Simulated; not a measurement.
# Pa4, a composed functional: a self-consistent calculation at fixed positions

Program: an electronic-structure code (development build), plane waves with its own PAW datasets. The cell is disordered. It was generated, and needn't be a real material.

## Input

Lengths are in Å, energies in eV and positions fractional. Keys for the starting density, mixing and convergence are left out.

```yaml
crystal:
  lattice:
    - [5.353001, 1.019926, -0.295601]
    - [0.282695, 4.961815, 0.160754]
    - [-0.697613, 0.175629, 4.283384]
  atoms:
    - { symbol: Pa, position: [0.823369, 0.670671, 0.853012] }
    - { symbol: Pa, position: [0.302091, 0.619106, 0.461719] }
    - { symbol: Pa, position: [0.432111, 0.10431, 0.107953] }
    - { symbol: Pa, position: [0.952896, 0.213282, 0.421781] }
kpoints:
  mp_grid: { grid: [4, 4, 4], shift: [0.5, 0.5, 0.0] }
magnetization:
  spin_polarized: false
scf:
  occupations: { method: gaussian, width: 0.011 }
  lower_state_search: "off"
hamiltonian:
  pseudopotentials: { kind: paw }
  xc: { exchange: r2scan, correlation: pbe }
basis:
  ecutwfc: 500
```

## Result

- Free energy: -54618.5328 eV per cell, -13654.6332 eV per atom (its zero depends on the PAW datasets)
- Energy extrapolated to zero smearing: -54618.5326 eV per cell
- Valence electrons: 52
- k-points at the start of the run: 32
- Spin: not polarised

Electrons near each atom are the smooth valence density's integral over a sphere (radii in Å: Pa 1.40). The spheres may overlap, only waves up to 11 Å⁻¹ are summed, and the values aren't ionic charges.

| Atom | Electrons |
|---|---|
| Pa 1 | 9.89 |
| Pa 2 | 9.98 |
| Pa 3 | 9.90 |
| Pa 4 | 9.99 |

Long-wave Fourier components of the smooth valence density, as its integral over the cell times exp(-iG·r), in electrons:

| h k l | d, Å | Re | Im |
|---|---|---|---|
| 1 0 0 | 5.160 | 1.55 | -1.58 |
| 0 1 0 | 4.793 | -1.64 | -0.22 |
| 0 0 1 | 4.223 | -3.63 | -4.18 |
| 1 1 0 | 4.079 | -4.34 | -1.51 |
| 1 0 -1 | 3.703 | 0.63 | 2.18 |
| 0 1 1 | 3.372 | -3.07 | -3.18 |
| 1 -1 0 | 3.130 | -1.88 | 1.10 |
| 1 1 -1 | 3.055 | -12.1 | 5.15 |
| 0 1 -1 | 2.998 | 10.2 | 4.93 |
| 1 0 1 | 2.957 | -9.14 | 6.46 |
| 1 1 1 | 2.826 | -11.2 | -0.68 |
| 1 -1 -1 | 2.820 | -1.42 | -15.4 |
| 2 0 0 | 2.580 | 0.29 | 8.89 |
| 2 1 0 | 2.567 | 4.78 | -7.81 |

This state isn't known to be the ground state.
